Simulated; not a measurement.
# Bi2O4ClEu, r2SCAN: a self-consistent calculation at fixed positions

Program: an electronic-structure code (development build), plane waves with its own PAW datasets. The cell matches entry 1526491 of the Crystallography Open Database, at 0.986 times its volume per atom.

## Input

Lengths are in Å, energies in eV and positions fractional. Keys for the starting density, mixing and convergence are left out.

```yaml
crystal:
  lattice:
    - [3.862673, 0.0, 0.0]
    - [0.0, 3.862673, 0.0]
    - [0.0, 0.0, 8.891273]
  atoms:
    - { symbol: Bi, position: [0.5, 0.5, 0.7172] }
    - { symbol: Bi, position: [0.5, 0.5, 0.2828] }
    - { symbol: O, position: [0.5, 0.0, 0.842] }
    - { symbol: O, position: [0.0, 0.5, 0.842] }
    - { symbol: O, position: [0.5, 0.0, 0.158] }
    - { symbol: O, position: [0.0, 0.5, 0.158] }
    - { symbol: Cl, position: [0.0, 0.0, 0.5] }
    - { symbol: Eu, position: [0.0, 0.0, 0.0] }
kpoints:
  mp_grid: { grid: [5, 5, 2], shift: [0.0, 0.0, 0.0] }
magnetization:
  spin_polarized: false
scf:
  occupations: { method: fermi_dirac }
  lower_state_search: standard
hamiltonian:
  pseudopotentials: { kind: paw }
  xc: r2scan
basis:
  ecutwfc: 500
```

## Result

- Free energy: -36959.6381 eV per cell, -4619.9548 eV per atom (its zero depends on the PAW datasets)
- Energy extrapolated to zero smearing: -36959.6326 eV per cell
- Valence electrons: 78
- k-points at the start of the run: 26 (the crystal's symmetry wasn't imposed)
- Spin: not polarised

Electrons near each atom are the smooth valence density's integral over a sphere (radii in Å: Bi 1.40, O 0.95, Cl 1.28, Eu 1.40). The spheres may overlap, only waves up to 11 Å⁻¹ are summed, and the values aren't ionic charges.

| Atom | Electrons |
|---|---|
| Bi 1 | 12.71 |
| Bi 2 | 12.71 |
| O 3 | 5.74 |
| O 4 | 5.74 |
| O 5 | 5.74 |
| O 6 | 5.74 |
| Cl 7 | 6.21 |
| Eu 8 | 14.76 |

Long-wave Fourier components of the smooth valence density, as its integral over the cell times exp(-iG·r), in electrons:

| h k l | d, Å | Re | Im |
|---|---|---|---|
| 0 0 1 | 8.891 | 16.3 | 0.00 |
| 0 0 2 | 4.446 | -10.4 | 0.00 |
| 0 1 0 | 3.863 | -3.08 | 0.00 |
| 1 0 0 | 3.863 | -3.08 | 0.00 |
| 0 1 1 | 3.543 | 10.5 | 0.00 |
| 0 1 -1 | 3.543 | 10.5 | 0.00 |
| 1 0 1 | 3.543 | 10.5 | 0.00 |
| 1 0 -1 | 3.543 | 10.5 | 0.00 |
| 0 0 3 | 2.964 | -2.78 | 0.00 |
| 0 1 2 | 2.916 | 26.6 | 0.00 |
| 0 1 -2 | 2.916 | 26.6 | 0.00 |
| 1 0 2 | 2.916 | 26.6 | 0.00 |
| 1 0 -2 | 2.916 | 26.6 | 0.00 |
| 1 1 0 | 2.731 | 8.88 | 0.00 |

This state isn't known to be the ground state.
